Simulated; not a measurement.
# Os2Cr6, BLYP: a self-consistent calculation at fixed positions

Program: an electronic-structure code (development build), plane waves with its own PAW datasets. The cell is strained, with displaced atoms. It was generated, and needn't be a real material.

## Input

Lengths are in Å, energies in eV and positions fractional. Keys for the starting density, mixing and convergence are left out.

```yaml
crystal:
  lattice:
    - [4.619295, -0.026249, 0.013455]
    - [-0.026249, 4.59517, 0.021468]
    - [0.013455, 0.021468, 4.659023]
  atoms:
    - { symbol: Os, position: [0.992597, 0.005516, 0.028582] }
    - { symbol: Os, position: [0.506658, 0.504001, 0.50044] }
    - { symbol: Cr, position: [0.225129, 0.990012, 0.519717] }
    - { symbol: Cr, position: [0.521044, 0.732601, 0.006854] }
    - { symbol: Cr, position: [0.754238, 0.017176, 0.529914] }
    - { symbol: Cr, position: [0.536516, 0.249939, 0.020776] }
    - { symbol: Cr, position: [0.993035, 0.509277, 0.765024] }
    - { symbol: Cr, position: [0.994314, 0.461268, 0.273305] }
kpoints:
  mp_grid: { grid: [4, 4, 4], shift: [0.5, 0.5, 0.5] }
magnetization:
  spin_polarized: false
scf:
  occupations: { method: fermi_dirac }
  lower_state_search: "off"
hamiltonian:
  pseudopotentials: { kind: paw }
  xc: blyp
basis:
  ecutwfc: 420
```

## Result

- Free energy: -43125.7098 eV per cell, -5390.7137 eV per atom (its zero depends on the PAW datasets)
- Energy extrapolated to zero smearing: -43125.5591 eV per cell
- Valence electrons: 116
- k-points at the start of the run: 32
- Spin: not polarised

Electrons near each atom are the smooth valence density's integral over a sphere (radii in Å: Os 1.40, Cr 1.40). The spheres may overlap, only waves up to 11 Å⁻¹ are summed, and the values aren't ionic charges.

| Atom | Electrons |
|---|---|
| Os 1 | 15.34 |
| Os 2 | 15.28 |
| Cr 3 | 14.01 |
| Cr 4 | 14.03 |
| Cr 5 | 14.13 |
| Cr 6 | 14.12 |
| Cr 7 | 14.00 |
| Cr 8 | 14.16 |

Long-wave Fourier components of the smooth valence density, as its integral over the cell times exp(-iG·r), in electrons:

| h k l | d, Å | Re | Im |
|---|---|---|---|
| 0 0 1 | 4.659 | -0.62 | -0.52 |
| 1 0 0 | 4.619 | 2.53 | 6.38 |
| 0 1 0 | 4.595 | -1.01 | -2.85 |
| 1 0 1 | 3.290 | -2.51 | 3.81 |
| 0 1 1 | 3.287 | -4.38 | 1.27 |
| 1 -1 0 | 3.276 | 0.34 | 1.67 |
| 1 0 -1 | 3.271 | -1.95 | 3.40 |
| 0 1 -1 | 3.256 | 3.13 | -0.74 |
| 1 1 0 | 3.239 | 5.70 | -3.26 |
| 1 -1 -1 | 2.683 | -1.22 | 2.02 |
| 1 -1 1 | 2.677 | 1.77 | -0.90 |
| 1 1 1 | 2.673 | -3.29 | -0.94 |
| 1 1 -1 | 2.646 | 1.34 | 2.22 |
| 0 0 2 | 2.329 | 27.7 | -6.08 |

This state isn't known to be the ground state.
